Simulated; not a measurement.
# KCo2In8Sb, PBE: a self-consistent calculation at fixed positions

Program: an electronic-structure code (development build), plane waves with its own PAW datasets. The cell is a crystal's, with a point defect. It was generated, and needn't be a real material.

## Input

Lengths are in Å, energies in eV and positions fractional. Keys for the starting density, mixing and convergence are left out.

```yaml
crystal:
  lattice:
    - [4.417186, 7.6558, -0.006854]
    - [-4.317109, 7.59802, -0.023212]
    - [0.007883, -0.008365, 4.231596]
  atoms:
    - { symbol: K, position: [0.988666, 0.991999, 0.017588] }
    - { symbol: Co, position: [0.355031, 0.313365, 0.987787] }
    - { symbol: Co, position: [0.678317, 0.682248, 0.010314] }
    - { symbol: In, position: [0.176363, 0.230085, 0.502626] }
    - { symbol: In, position: [0.764481, 0.421465, 0.488034] }
    - { symbol: In, position: [0.593093, 0.212144, 0.504304] }
    - { symbol: In, position: [0.807376, 0.775921, 0.468704] }
    - { symbol: In, position: [0.191616, 0.591298, 0.468552] }
    - { symbol: In, position: [0.430722, 0.778344, 0.470287] }
    - { symbol: In, position: [0.97629, 0.524725, 0.020697] }
    - { symbol: Sb, position: [0.497993, 0.490537, 0.0062] }
    - { symbol: In, position: [0.500193, 0.995274, 0.017844] }
kpoints:
  mp_grid: { grid: [3, 3, 4], shift: [0.5, 0.0, 0.0] }
magnetization:
  spin_polarized: false
scf:
  occupations: { method: fermi_dirac }
  lower_state_search: "off"
hamiltonian:
  pseudopotentials: { kind: paw }
  xc: pbe
basis:
  ecutwfc: 420
```

## Result

- Free energy: -63055.9871 eV per cell, -5254.6656 eV per atom (its zero depends on the PAW datasets)
- Energy extrapolated to zero smearing: -63055.8828 eV per cell
- Valence electrons: 162
- k-points at the start of the run: 19
- Spin: not polarised

Electrons near each atom are the smooth valence density's integral over a sphere (radii in Å: K 1.40, Co 1.39, In 1.40, Sb 1.40). The spheres may overlap, only waves up to 11 Å⁻¹ are summed, and the values aren't ionic charges.

| Atom | Electrons |
|---|---|
| K 1 | 7.83 |
| Co 2 | 16.72 |
| Co 3 | 16.97 |
| In 4 | 11.40 |
| In 5 | 11.51 |
| In 6 | 11.50 |
| In 7 | 11.59 |
| In 8 | 11.47 |
| In 9 | 11.49 |
| In 10 | 11.71 |
| Sb 11 | 13.22 |
| In 12 | 11.66 |

Long-wave Fourier components of the smooth valence density, as its integral over the cell times exp(-iG·r), in electrons:

| h k l | d, Å | Re | Im |
|---|---|---|---|
| 1 1 0 | 7.626 | -26.3 | 3.09 |
| 1 0 0 | 7.623 | -28.5 | 6.68 |
| 0 1 0 | 7.536 | -30.3 | 2.46 |
| 2 1 0 | 4.419 | 12.8 | -1.68 |
| 1 2 0 | 4.369 | 16.1 | -6.02 |
| 1 -1 0 | 4.367 | 20.3 | -6.19 |
| 0 0 1 | 4.231 | 8.42 | -9.14 |
| 2 2 0 | 3.813 | 3.12 | 4.16 |
| 2 0 0 | 3.811 | 3.34 | -0.68 |
| 0 2 0 | 3.768 | -10.3 | -1.94 |
| 1 1 -1 | 3.706 | -11.6 | 1.37 |
| 1 0 1 | 3.702 | -13.0 | 0.45 |
| 0 1 -1 | 3.698 | -12.9 | -0.51 |
| 1 0 -1 | 3.698 | -16.7 | 1.65 |

This state isn't known to be the ground state.
